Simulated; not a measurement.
# ScSe, PBEsol: a self-consistent calculation at fixed positions

Program: an electronic-structure code (development build), plane waves with its own PAW datasets. The cell is a known structure type with other elements put in, at an estimated volume. It was generated, and needn't be a real material.

## Input

Lengths are in Å, energies in eV and positions fractional. Keys for the starting density, mixing and convergence are left out.

```yaml
crystal:
  lattice:
    - [0.0, 2.837811, 2.837811]
    - [2.837811, 0.0, 2.837811]
    - [2.837811, 2.837811, 0.0]
  atoms:
    - { symbol: Sc, position: [0.0, 0.0, 0.0] }
    - { symbol: Se, position: [0.5, 0.5, 0.5] }
kpoints:
  mp_grid: { grid: [6, 6, 6], shift: [0.0, 0.0, 0.0] }
magnetization:
  spin_polarized: false
scf:
  occupations: { method: fermi_dirac }
  lower_state_search: "off"
hamiltonian:
  pseudopotentials: { kind: paw }
  xc: pbesol
basis:
  ecutwfc: 420
```

## Result

- Free energy: -7538.7329 eV per cell, -3769.3665 eV per atom (its zero depends on the PAW datasets)
- Energy extrapolated to zero smearing: -7538.7099 eV per cell
- Valence electrons: 27
- k-points at the start of the run: 16
- Spin: not polarised

Electrons near each atom are the smooth valence density's integral over a sphere (radii in Å: Sc 1.40, Se 1.40). The spheres may overlap, only waves up to 11 Å⁻¹ are summed, and the values aren't ionic charges.

| Atom | Electrons |
|---|---|
| Sc 1 | 9.45 |
| Se 2 | 15.05 |

Long-wave Fourier components of the smooth valence density, as its integral over the cell times exp(-iG·r), in electrons:

| h k l | d, Å | Re | Im |
|---|---|---|---|
| 0 0 1 | 3.277 | -4.76 | 0.00 |
| 0 1 0 | 3.277 | -4.76 | 0.00 |
| 1 0 0 | 3.277 | -4.76 | 0.00 |
| 1 1 1 | 3.277 | -4.76 | 0.00 |
| 0 1 1 | 2.838 | 16.5 | 0.00 |
| 1 0 1 | 2.838 | 16.5 | 0.00 |
| 1 1 0 | 2.838 | 16.5 | 0.00 |
| 0 1 -1 | 2.007 | 11.9 | 0.00 |
| 1 0 -1 | 2.007 | 11.9 | 0.00 |
| 1 1 2 | 2.007 | 11.9 | 0.00 |
| 1 2 1 | 2.007 | 11.9 | 0.00 |
| 1 -1 0 | 2.007 | 11.9 | 0.00 |
| 2 1 1 | 2.007 | 11.9 | 0.00 |
| 0 1 2 | 1.711 | -3.34 | 0.00 |

This state isn't known to be the ground state.
